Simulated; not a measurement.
# Dy2Mg6, PBE +U: a self-consistent calculation at fixed positions

Program: an electronic-structure code (development build), plane waves with its own PAW datasets. The cell is strained, with displaced atoms. It was generated, and needn't be a real material.

## Input

Lengths are in Å, energies in eV and positions fractional. Keys for the starting density, mixing and convergence are left out.

```yaml
crystal:
  lattice:
    - [-3.684337, 0.01451, 3.649103]
    - [3.769641, -0.136633, 3.734407]
    - [-0.151142, 7.428303, -0.122123]
  atoms:
    - { symbol: Dy, position: [0.001425, 0.001419, 0.002072], spin: 5.0 }
    - { symbol: Dy, position: [0.511484, 0.497205, 0.503708], spin: -5.0 }
    - { symbol: Mg, position: [0.007216, 0.498121, 0.248203] }
    - { symbol: Mg, position: [0.491679, 0.00313, 0.7513] }
    - { symbol: Mg, position: [0.996132, 0.488215, 0.753189] }
    - { symbol: Mg, position: [0.511579, 0.004901, 0.247131] }
    - { symbol: Mg, position: [0.007021, 0.004566, 0.488541] }
    - { symbol: Mg, position: [0.492529, 0.489069, 0.001923] }
  symmetry: { detect: false, time_reversal: true }
kpoints:
  mp_grid: { grid: [4, 4, 3], shift: [0.0, 0.0, 0.5] }
magnetization:
  spin_polarized: true
scf:
  occupations: { method: fermi_dirac }
  lower_state_search: "off"
hamiltonian:
  pseudopotentials: { kind: paw }
  xc: pbe
  hubbard:
    projectors: all-electron-ortho-atomic
    sites: [{ species: Dy, l: f, u_eff: 6.59 }]
basis:
  ecutwfc: 420
```

## Result

- Free energy: -32752.7950 eV per cell, -4094.0994 eV per atom (its zero depends on the PAW datasets)
- Energy extrapolated to zero smearing: -32752.7482 eV per cell
- Valence electrons: 100
- k-points at the start of the run: 26
- Spin: collinear
- Total spin moment of the cell: about 0.0 μB

Electrons near each atom are the smooth valence density's integral over a sphere (radii in Å: Dy 1.40, Mg 1.40). The spheres may overlap, only waves up to 11 Å⁻¹ are summed, and the values aren't ionic charges. The spin moments are the program's own, from other spheres that don't overlap.

| Atom | Electrons | Spin moment, μB |
|---|---|---|
| Dy 1 | 17.69 | 5.18 |
| Dy 2 | 17.68 | -5.18 |
| Mg 3 | 8.93 | 0.00 |
| Mg 4 | 8.92 | 0.00 |
| Mg 5 | 8.92 | 0.00 |
| Mg 6 | 8.93 | 0.00 |
| Mg 7 | 8.83 | -0.01 |
| Mg 8 | 8.84 | 0.00 |

Long-wave Fourier components of the smooth valence density, as its integral over the cell times exp(-iG·r), in electrons:

| h k l | d, Å | Re | Im |
|---|---|---|---|
| 0 0 1 | 7.421 | 0.57 | -0.59 |
| 0 1 0 | 5.301 | 0.04 | -2.49 |
| 1 0 0 | 5.185 | 0.07 | 0.26 |
| 0 1 -1 | 4.423 | 14.1 | 0.82 |
| 1 0 1 | 4.261 | 14.6 | -2.31 |
| 1 0 -1 | 4.240 | 13.8 | -0.21 |
| 0 1 1 | 4.212 | 14.5 | -1.23 |
| 1 -1 0 | 3.724 | 12.9 | -0.97 |
| 0 0 2 | 3.710 | 12.8 | -0.13 |
| 1 1 0 | 3.690 | 12.8 | -0.65 |
| 1 -1 1 | 3.383 | 0.58 | 0.70 |
| 1 1 -1 | 3.347 | -2.40 | 2.37 |
| 1 -1 -1 | 3.276 | -1.26 | 1.63 |
| 1 1 1 | 3.262 | 1.55 | 1.37 |

This state isn't known to be the ground state. An open f shell has many self-consistent states, and a run often ends in a higher one.
